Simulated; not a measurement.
# Pd2S2Ag, a composed functional: a self-consistent calculation at fixed positions

Program: an electronic-structure code (development build), plane waves with its own PAW datasets. The cell is a known structure type with other elements put in, at an estimated volume. It was generated, and needn't be a real material.

## Input

Lengths are in Å, energies in eV and positions fractional. Keys for the starting density, mixing and convergence are left out.

```yaml
crystal:
  lattice:
    - [0.0, 3.773607, 0.0]
    - [3.773607, 0.0, 0.0]
    - [1.886803, 1.886803, -6.354029]
  atoms:
    - { symbol: Pd, position: [0.75, 0.25, 0.5] }
    - { symbol: Pd, position: [0.25, 0.75, 0.5] }
    - { symbol: S, position: [0.36, 0.36, 0.28] }
    - { symbol: S, position: [0.64, 0.64, 0.72] }
    - { symbol: Ag, position: [0.0, 0.0, 0.0] }
kpoints:
  mp_grid: { grid: [5, 5, 3], shift: [0.5, 0.5, 0.5] }
magnetization:
  spin_polarized: false
scf:
  occupations: { method: gaussian, width: 0.0884 }
  lower_state_search: "off"
hamiltonian:
  pseudopotentials: { kind: paw }
  xc: { exchange: { rpw86: 0.73, pbe: 0.27 }, correlation: pbesol }
basis:
  ecutwfc: 420
```

## Result

- Free energy: -23490.4150 eV per cell, -4698.0830 eV per atom (its zero depends on the PAW datasets)
- Energy extrapolated to zero smearing: -23490.4100 eV per cell
- Valence electrons: 67
- k-points at the start of the run: 24
- Spin: not polarised

Electrons near each atom are the smooth valence density's integral over a sphere (radii in Å: Pd 1.40, S 1.32, Ag 1.40). The spheres may overlap, only waves up to 11 Å⁻¹ are summed, and the values aren't ionic charges.

| Atom | Electrons |
|---|---|
| Pd 1 | 17.71 |
| Pd 2 | 17.71 |
| S 3 | 5.53 |
| S 4 | 5.53 |
| Ag 5 | 17.78 |

Long-wave Fourier components of the smooth valence density, as its integral over the cell times exp(-iG·r), in electrons:

| h k l | d, Å | Re | Im |
|---|---|---|---|
| 0 0 1 | 6.354 | -17.0 | 0.00 |
| 0 1 0 | 3.618 | 9.87 | 0.00 |
| 0 1 1 | 3.618 | 9.87 | 0.00 |
| 1 0 0 | 3.618 | 9.87 | 0.00 |
| 1 0 1 | 3.618 | 9.87 | 0.00 |
| 0 0 2 | 3.177 | 32.2 | 0.00 |
| 0 1 2 | 2.818 | 16.1 | 0.00 |
| 0 1 -1 | 2.818 | 16.1 | 0.00 |
| 1 0 2 | 2.818 | 16.1 | 0.00 |
| 1 0 -1 | 2.818 | 16.1 | 0.00 |
| 1 1 1 | 2.668 | -5.36 | 0.00 |
| 1 -1 0 | 2.668 | -5.35 | 0.00 |
| 1 1 0 | 2.460 | 29.5 | 0.00 |
| 1 1 2 | 2.460 | 29.5 | 0.00 |

This state isn't known to be the ground state.
